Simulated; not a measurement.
# Cu4Yb4Ga4, PBE: a self-consistent calculation at fixed positions

Program: an electronic-structure code (development build), plane waves with its own PAW datasets. The cell is a known structure type with other elements put in, at an estimated volume. It was generated, and needn't be a real material.

## Input

Lengths are in Å, energies in eV and positions fractional. Keys for the starting density, mixing and convergence are left out.

```yaml
crystal:
  lattice:
    - [0.0, 7.30524129, 0.0]
    - [4.21768903, 0.0, 0.0]
    - [0.0, 0.0, 7.04583018]
  atoms:
    - { symbol: Cu, position: [0.33335, 0.99995, 0.7119] }
    - { symbol: Cu, position: [0.83335, 0.49995, 0.7119] }
    - { symbol: Cu, position: [0.16665, 0.49995, 0.2119] }
    - { symbol: Cu, position: [0.66665, 0.99995, 0.2119] }
    - { symbol: Yb, position: [0.0, 0.0, 0.0] }
    - { symbol: Yb, position: [0.5, 0.5, 0.0] }
    - { symbol: Yb, position: [0.0, 0.0, 0.5] }
    - { symbol: Yb, position: [0.5, 0.5, 0.5] }
    - { symbol: Ga, position: [0.33335, 0.99995, 0.2752] }
    - { symbol: Ga, position: [0.83335, 0.49995, 0.2752] }
    - { symbol: Ga, position: [0.16665, 0.49995, 0.7752] }
    - { symbol: Ga, position: [0.66665, 0.99995, 0.7752] }
kpoints:
  mp_grid: { grid: [3, 4, 3], shift: [0.0, 0.0, 0.0] }
magnetization:
  spin_polarized: true
scf:
  occupations: { method: fermi_dirac, width: 0.1014 }
hamiltonian:
  pseudopotentials: { kind: paw }
  xc: pbe
basis:
  ecutwfc: 420
```

## Result

- Free energy: -96817.1176 eV per cell, -8068.0931 eV per atom (its zero depends on the PAW datasets)
- Energy extrapolated to zero smearing: -96816.8479 eV per cell
- Valence electrons: 224
- k-points at the start of the run: 14
- Spin: collinear, with every site's spin moment under 0.01 μB

Electrons near each atom are the smooth valence density's integral over a sphere (radii in Å: Cu 1.40, Yb 1.40, Ga 1.40). The spheres may overlap, only waves up to 11 Å⁻¹ are summed, and the values aren't ionic charges.

| Atom | Electrons |
|---|---|
| Cu 1 | 18.76 |
| Cu 2 | 18.76 |
| Cu 3 | 18.76 |
| Cu 4 | 18.76 |
| Yb 5 | 22.12 |
| Yb 6 | 22.12 |
| Yb 7 | 22.12 |
| Yb 8 | 22.12 |
| Ga 9 | 12.31 |
| Ga 10 | 12.31 |
| Ga 11 | 12.31 |
| Ga 12 | 12.31 |

Long-wave Fourier components of the smooth valence density, as its integral over the cell times exp(-iG·r), in electrons:

| h k l | d, Å | Re | Im |
|---|---|---|---|
| 1 1 0 | 3.653 | 21.2 | -0.02 |
| 1 -1 0 | 3.653 | 21.2 | 0.02 |
| 2 0 0 | 3.653 | 21.3 | 0.00 |
| 0 0 2 | 3.523 | -21.3 | -16.4 |
| 1 1 1 | 3.243 | 18.3 | 17.6 |
| 1 1 -1 | 3.243 | -18.3 | 17.6 |
| 1 -1 1 | 3.243 | 18.3 | 17.6 |
| 1 -1 -1 | 3.243 | -18.3 | 17.6 |
| 2 0 1 | 3.243 | -18.3 | -17.6 |
| 2 0 -1 | 3.243 | 18.3 | -17.6 |
| 1 1 2 | 2.536 | 97.9 | 7.17 |
| 1 1 -2 | 2.536 | 97.9 | -7.14 |
| 1 -1 2 | 2.536 | 97.9 | 7.14 |
| 1 -1 -2 | 2.536 | 97.9 | -7.17 |

This state isn't known to be the ground state.
